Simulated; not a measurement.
# Mn4Mg4La4, PBE with spin-orbit coupling: a self-consistent calculation at fixed positions

Program: an electronic-structure code (development build), plane waves with its own PAW datasets. The cell is a known structure type with other elements put in, at an estimated volume. It was generated, and needn't be a real material.

## Input

Lengths are in Å, energies in eV and positions fractional. Keys for the starting density, mixing and convergence are left out.

```yaml
crystal:
  lattice:
    - [7.293558, 0.0, 0.0]
    - [0.0, 4.257427, 0.0]
    - [0.0, 0.0, 8.465943]
  atoms:
    - { symbol: Mn, position: [0.156, 0.25, 0.065] }
    - { symbol: Mn, position: [0.344, 0.75, 0.565] }
    - { symbol: Mn, position: [0.656, 0.25, 0.435] }
    - { symbol: Mn, position: [0.844, 0.75, 0.935] }
    - { symbol: Mg, position: [0.271, 0.25, 0.365] }
    - { symbol: Mg, position: [0.229, 0.75, 0.865] }
    - { symbol: Mg, position: [0.771, 0.25, 0.135] }
    - { symbol: Mg, position: [0.729, 0.75, 0.635] }
    - { symbol: La, position: [0.021, 0.25, 0.675] }
    - { symbol: La, position: [0.479, 0.75, 0.175] }
    - { symbol: La, position: [0.521, 0.25, 0.825] }
    - { symbol: La, position: [0.979, 0.75, 0.325] }
kpoints:
  mp_grid: { grid: [3, 4, 2], shift: [0.0, 0.0, 0.5] }
magnetization:
  noncollinear: true
  spin_orbit: true
scf:
  occupations: { method: gaussian, width: 0.0152 }
hamiltonian:
  pseudopotentials: { kind: paw_fr }
  xc: pbe
basis:
  ecutwfc: 420
```

## Result

- Free energy: -48303.6290 eV per cell, -4025.3024 eV per atom (its zero depends on the PAW datasets)
- Energy extrapolated to zero smearing: -48303.6266 eV per cell
- Valence electrons: 144
- k-points at the start of the run: 6
- Spin: spinor wavefunctions, with every site's spin moment under 0.01 μB

Electrons near each atom are the smooth valence density's integral over a sphere (radii in Å: Mn 1.40, Mg 1.40, La 1.40). The spheres may overlap, only waves up to 11 Å⁻¹ are summed, and the values aren't ionic charges.

| Atom | Electrons |
|---|---|
| Mn 1 | 14.21 |
| Mn 2 | 14.21 |
| Mn 3 | 14.21 |
| Mn 4 | 14.21 |
| Mg 5 | 9.24 |
| Mg 6 | 9.24 |
| Mg 7 | 9.24 |
| Mg 8 | 9.24 |
| La 9 | 8.32 |
| La 10 | 8.32 |
| La 11 | 8.32 |
| La 12 | 8.32 |

Long-wave Fourier components of the smooth valence density, as its integral over the cell times exp(-iG·r), in electrons:

| h k l | d, Å | Re | Im |
|---|---|---|---|
| 1 0 1 | 5.526 | 16.1 | 0.00 |
| 1 0 -1 | 5.526 | 16.1 | 0.00 |
| 0 0 2 | 4.233 | 14.7 | 0.00 |
| 0 1 1 | 3.804 | -22.3 | 0.00 |
| 0 1 -1 | 3.804 | 22.3 | 0.00 |
| 1 0 2 | 3.661 | -0.04 | 0.00 |
| 1 0 -2 | 3.661 | 0.04 | 0.00 |
| 2 0 0 | 3.647 | -27.0 | 0.00 |
| 1 1 1 | 3.373 | -13.3 | 0.00 |
| 1 1 -1 | 3.373 | -13.3 | 0.00 |
| 1 -1 1 | 3.373 | 13.3 | 0.00 |
| 1 -1 -1 | 3.373 | 13.3 | 0.00 |
| 2 0 1 | 3.349 | -6.02 | 0.00 |
| 2 0 -1 | 3.349 | 6.02 | 0.00 |

A later search on this cell and these settings reached a state 321 meV per atom lower, so the state above isn't the ground state.
